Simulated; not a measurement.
# Pt3Mg3Eu3, a composed functional: a self-consistent calculation at fixed positions

Program: an electronic-structure code (development build), plane waves with its own PAW datasets. The cell is a known structure type with other elements put in, at an estimated volume. It was generated, and needn't be a real material.

## Input

Lengths are in Å, energies in eV and positions fractional. Keys for the starting density, mixing and convergence are left out.

```yaml
crystal:
  lattice:
    - [7.680696, 0.0, 0.0]
    - [-3.840348, 6.651679, 0.0]
    - [0.0, 0.0, 4.2211]
  atoms:
    - { symbol: Pt, position: [0.3333, 0.6667, 0.5] }
    - { symbol: Pt, position: [0.6667, 0.3333, 0.5] }
    - { symbol: Mg, position: [0.2414, 0.0, 0.5] }
    - { symbol: Mg, position: [0.7586, 0.7586, 0.5] }
    - { symbol: Mg, position: [0.0, 0.2414, 0.5] }
    - { symbol: Pt, position: [0.0, 0.0, 0.0] }
    - { symbol: Eu, position: [0.58663, 0.0, 0.0] }
    - { symbol: Eu, position: [0.41337, 0.41337, 0.0] }
    - { symbol: Eu, position: [0.0, 0.58663, 0.0] }
kpoints:
  mp_grid: { grid: [3, 3, 4], shift: [0.0, 0.0, 0.5] }
magnetization:
  spin_polarized: false
scf:
  occupations: { method: fermi_dirac }
  lower_state_search: "off"
hamiltonian:
  pseudopotentials: { kind: paw }
  xc:
    exchange: { pbe: { weight: 1.0, kappa: 1.122, mu: 0.2338 } }
    correlation: pbesol
basis:
  ecutwfc: 420
```

## Result

- Free energy: -69890.5138 eV per cell, -7765.6126 eV per atom (its zero depends on the PAW datasets)
- Energy extrapolated to zero smearing: -69889.3262 eV per cell
- Valence electrons: 135
- k-points at the start of the run: 8
- Spin: not polarised

Electrons near each atom are the smooth valence density's integral over a sphere (radii in Å: Pt 1.40, Mg 1.40, Eu 1.40). The spheres may overlap, only waves up to 11 Å⁻¹ are summed, and the values aren't ionic charges.

| Atom | Electrons |
|---|---|
| Pt 1 | 16.92 |
| Pt 2 | 16.92 |
| Mg 3 | 8.98 |
| Mg 4 | 8.98 |
| Mg 5 | 8.98 |
| Pt 6 | 16.95 |
| Eu 7 | 14.72 |
| Eu 8 | 14.72 |
| Eu 9 | 14.72 |

Long-wave Fourier components of the smooth valence density, as the integral over the cell of the density times exp(-iG·r), in electrons:

| h k l | d, Å | Re | Im |
|---|---|---|---|
| 0 1 0 | 6.652 | -0.39 | 0.00 |
| 1 0 0 | 6.652 | -0.39 | 0.00 |
| 1 -1 0 | 6.652 | -0.40 | 0.00 |
| 0 0 1 | 4.221 | -1.42 | 0.00 |
| 1 1 0 | 3.840 | 18.1 | 7.47 |
| 1 -2 0 | 3.840 | 18.1 | 7.47 |
| 2 -1 0 | 3.840 | 18.1 | -7.47 |
| 0 1 1 | 3.564 | 8.85 | 0.00 |
| 0 1 -1 | 3.564 | 8.85 | 0.00 |
| 1 0 1 | 3.564 | 8.85 | 0.00 |
| 1 0 -1 | 3.564 | 8.85 | 0.00 |
| 1 -1 1 | 3.564 | 8.86 | 0.00 |
| 1 -1 -1 | 3.564 | 8.86 | 0.00 |
| 0 2 0 | 3.326 | 12.9 | 0.00 |

A later search on this cell and these settings reached a state 1.8 meV per atom lower, so the state above isn't the ground state. Spin polarisation was switched off, and a magnetic state may lie much lower.
